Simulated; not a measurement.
# Ir16Y8Si16, PBE: a self-consistent calculation at fixed positions

Program: an electronic-structure code (development build), plane waves with its own PAW datasets. The cell is a slab in vacuum. It was generated, and needn't be a real material.

## Input

Lengths are in Å, energies in eV and positions fractional. Keys for the starting density, mixing and convergence are left out.

```yaml
crystal:
  lattice:
    - [4.018216, 0.0, 0.0]
    - [-0.016398, 3.988829, 0.0]
    - [0.0, 0.0, 54.08649075]
  atoms:
    - { symbol: Ir, position: [0.756373, 0.246301, 0.15769608] }
    - { symbol: Ir, position: [0.783741, 0.174492, 0.33519955] }
    - { symbol: Ir, position: [0.799334, 0.090079, 0.51184189] }
    - { symbol: Ir, position: [0.825145, 0.005592, 0.68999146] }
    - { symbol: Ir, position: [0.261744, 0.756546, 0.1571557] }
    - { symbol: Ir, position: [0.284785, 0.661025, 0.3347585] }
    - { symbol: Ir, position: [0.28716, 0.588016, 0.51288073] }
    - { symbol: Ir, position: [0.331526, 0.504127, 0.68959414] }
    - { symbol: Ir, position: [0.258919, 0.193169, 0.268587] }
    - { symbol: Ir, position: [0.290704, 0.127176, 0.44594923] }
    - { symbol: Ir, position: [0.317952, 0.048159, 0.62357482] }
    - { symbol: Ir, position: [0.344552, 0.960975, 0.80023538] }
    - { symbol: Ir, position: [0.768548, 0.713464, 0.2233272] }
    - { symbol: Ir, position: [0.786541, 0.62271, 0.40113413] }
    - { symbol: Ir, position: [0.820943, 0.551756, 0.57953612] }
    - { symbol: Ir, position: [0.857099, 0.488293, 0.75708789] }
    - { symbol: "Y", position: [0.255325, 0.221439, 0.20276268] }
    - { symbol: "Y", position: [0.288957, 0.14013, 0.37908243] }
    - { symbol: "Y", position: [0.316895, 0.052683, 0.55695315] }
    - { symbol: "Y", position: [0.341507, 0.991215, 0.7339773] }
    - { symbol: "Y", position: [0.769938, 0.67959, 0.29005458] }
    - { symbol: "Y", position: [0.801067, 0.611034, 0.46803556] }
    - { symbol: "Y", position: [0.823577, 0.512569, 0.64514446] }
    - { symbol: "Y", position: [0.844057, 0.444508, 0.8225477] }
    - { symbol: Si, position: [0.765947, 0.206419, 0.24656263] }
    - { symbol: Si, position: [0.788528, 0.120667, 0.42360501] }
    - { symbol: Si, position: [0.811439, 0.036728, 0.60126888] }
    - { symbol: Si, position: [0.831921, 0.957697, 0.77874684] }
    - { symbol: Si, position: [0.260917, 0.713533, 0.24622729] }
    - { symbol: Si, position: [0.303702, 0.625467, 0.42385014] }
    - { symbol: Si, position: [0.32751, 0.545594, 0.60222935] }
    - { symbol: Si, position: [0.339934, 0.448928, 0.77905576] }
    - { symbol: Si, position: [0.272091, 0.164435, 0.31079588] }
    - { symbol: Si, position: [0.29813, 0.096938, 0.48907211] }
    - { symbol: Si, position: [0.317041, 0.014079, 0.66719981] }
    - { symbol: Si, position: [0.363081, 0.949061, 0.84284431] }
    - { symbol: Si, position: [0.759553, 0.730588, 0.18085587] }
    - { symbol: Si, position: [0.774551, 0.64996, 0.35891614] }
    - { symbol: Si, position: [0.812967, 0.574337, 0.53657271] }
    - { symbol: Si, position: [0.835575, 0.482555, 0.71428213] }
kpoints:
  mp_grid: { grid: [5, 5, 1], shift: [0.0, 0.5, 0.0] }
magnetization:
  spin_polarized: false
scf:
  occupations: { method: methfessel_paxton, width: 0.057 }
  lower_state_search: "off"
hamiltonian:
  pseudopotentials: { kind: paw }
  xc: pbe
efield:
  axis: 3
  dipole_correction: true
basis:
  ecutwfc: 420
```

## Result

- Free energy: -231959.7789 eV per cell, -5798.9945 eV per atom (its zero depends on the PAW datasets)
- Energy extrapolated to zero smearing: -231959.7791 eV per cell
- Valence electrons: 424
- k-points at the start of the run: 13
- Spin: not polarised

Electrons near each atom are the smooth valence density's integral over a sphere (radii in Å: Ir 1.40, Y 1.40, Si 1.40). The spheres may overlap, only waves up to 11 Å⁻¹ are summed, and the values aren't ionic charges.

| Atom | Electrons |
|---|---|
| Ir 1 | 16.00 |
| Ir 2 | 16.41 |
| Ir 3 | 16.42 |
| Ir 4 | 16.43 |
| Ir 5 | 15.96 |
| Ir 6 | 16.40 |
| Ir 7 | 16.42 |
| Ir 8 | 16.43 |
| Ir 9 | 16.69 |
| Ir 10 | 16.64 |
| Ir 11 | 16.66 |
| Ir 12 | 16.70 |
| Ir 13 | 16.63 |
| Ir 14 | 16.65 |
| Ir 15 | 16.65 |
| Ir 16 | 16.68 |
| Y 17 | 8.97 |
| Y 18 | 9.00 |
| Y 19 | 8.99 |
| Y 20 | 8.99 |
| Y 21 | 9.00 |
| Y 22 | 9.00 |
| Y 23 | 9.01 |
| Y 24 | 8.92 |
| Si 25 | 4.25 |
| Si 26 | 4.26 |
| Si 27 | 4.32 |
| Si 28 | 4.41 |
| Si 29 | 4.26 |
| Si 30 | 4.27 |
| Si 31 | 4.32 |
| Si 32 | 4.38 |
| Si 33 | 4.36 |
| Si 34 | 4.40 |
| Si 35 | 4.45 |
| Si 36 | 3.28 |
| Si 37 | 4.37 |
| Si 38 | 4.42 |
| Si 39 | 4.34 |
| Si 40 | 4.32 |

Long-wave Fourier components of the smooth valence density, as its integral over the cell times exp(-iG·r), in electrons:

| h k l | d, Å | Re | Im |
|---|---|---|---|
| 0 0 1 | 54.087 | -149 | -15.1 |
| 0 0 2 | 27.043 | -89.7 | -19.2 |
| 0 0 3 | 18.029 | -22.9 | -8.23 |
| 0 0 4 | 13.522 | 18.9 | 10.6 |
| 0 0 5 | 10.817 | 18.2 | 27.5 |
| 0 0 6 | 9.014 | 43.4 | 4.99 |
| 0 0 7 | 7.727 | -4.72 | -2.04 |
| 0 0 8 | 6.761 | -18.3 | -18.5 |
| 0 0 9 | 6.010 | -14.1 | -24.7 |
| 0 0 10 | 5.409 | -0.14 | -9.36 |
| 0 0 11 | 4.917 | -28.5 | 56.6 |
| 0 0 12 | 4.507 | 37.0 | -10.1 |
| 0 0 13 | 4.160 | 15.6 | 8.09 |
| 1 0 0 | 4.018 | 1.77 | -0.58 |

This state isn't known to be the ground state.
